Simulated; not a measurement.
# Sr2Ag2As2, r2SCAN: a self-consistent calculation at fixed positions

Program: an electronic-structure code (development build), plane waves with its own PAW datasets. The cell matches entry 7209311 of the Crystallography Open Database, at 0.990 times its volume per atom.

## Input

Lengths are in Å, energies in eV and positions fractional. Keys for the starting density, mixing and convergence are left out.

```yaml
crystal:
  lattice:
    - [4.513494, 0.0, 0.0]
    - [-2.256747, 3.908802, 0.0]
    - [0.0, 0.0, 8.262615]
  atoms:
    - { symbol: Sr, position: [0.0, 0.0, 0.0] }
    - { symbol: Sr, position: [0.0, 0.0, 0.5] }
    - { symbol: Ag, position: [0.3333, 0.6667, 0.75] }
    - { symbol: Ag, position: [0.6666, 0.3333, 0.25] }
    - { symbol: As, position: [0.3333, 0.6667, 0.25] }
    - { symbol: As, position: [0.6666, 0.3333, 0.75] }
kpoints:
  mp_grid: { grid: [5, 5, 2], shift: [0.0, 0.0, 0.0] }
magnetization:
  spin_polarized: false
scf:
  occupations: { method: fermi_dirac }
  lower_state_search: "off"
hamiltonian:
  pseudopotentials: { kind: paw }
  xc: r2scan
basis:
  ecutwfc: 500
```

## Result

- Free energy: -32052.7768 eV per cell, -5342.1295 eV per atom (its zero depends on the PAW datasets)
- Energy extrapolated to zero smearing: -32052.7725 eV per cell
- Valence electrons: 88
- k-points at the start of the run: 18
- Spin: not polarised

Electrons near each atom are the smooth valence density's integral over a sphere (radii in Å: Sr 1.40, Ag 1.40, As 1.40). The spheres may overlap, only waves up to 11 Å⁻¹ are summed, and the values aren't ionic charges.

| Atom | Electrons |
|---|---|
| Sr 1 | 8.02 |
| Sr 2 | 8.02 |
| Ag 3 | 18.20 |
| Ag 4 | 18.20 |
| As 5 | 14.19 |
| As 6 | 14.19 |

Long-wave Fourier components of the smooth valence density, as its integral over the cell times exp(-iG·r), in electrons:

| h k l | d, Å | Re | Im |
|---|---|---|---|
| 0 0 2 | 4.131 | -41.8 | 0.00 |
| 0 1 0 | 3.909 | -14.6 | 0.00 |
| 1 0 0 | 3.909 | -14.6 | -0.01 |
| 1 -1 0 | 3.909 | -14.6 | -0.01 |
| 0 1 1 | 3.533 | -4.91 | 0.00 |
| 0 1 -1 | 3.533 | 4.91 | 0.00 |
| 1 0 1 | 3.533 | 4.91 | 0.00 |
| 1 0 -1 | 3.533 | -4.91 | 0.00 |
| 1 -1 1 | 3.533 | -4.91 | 0.00 |
| 1 -1 -1 | 3.533 | 4.91 | 0.00 |
| 0 1 2 | 2.839 | 30.4 | 0.00 |
| 0 1 -2 | 2.839 | 30.4 | 0.00 |
| 1 0 2 | 2.839 | 30.5 | 0.01 |
| 1 0 -2 | 2.839 | 30.5 | 0.01 |

This state isn't known to be the ground state.
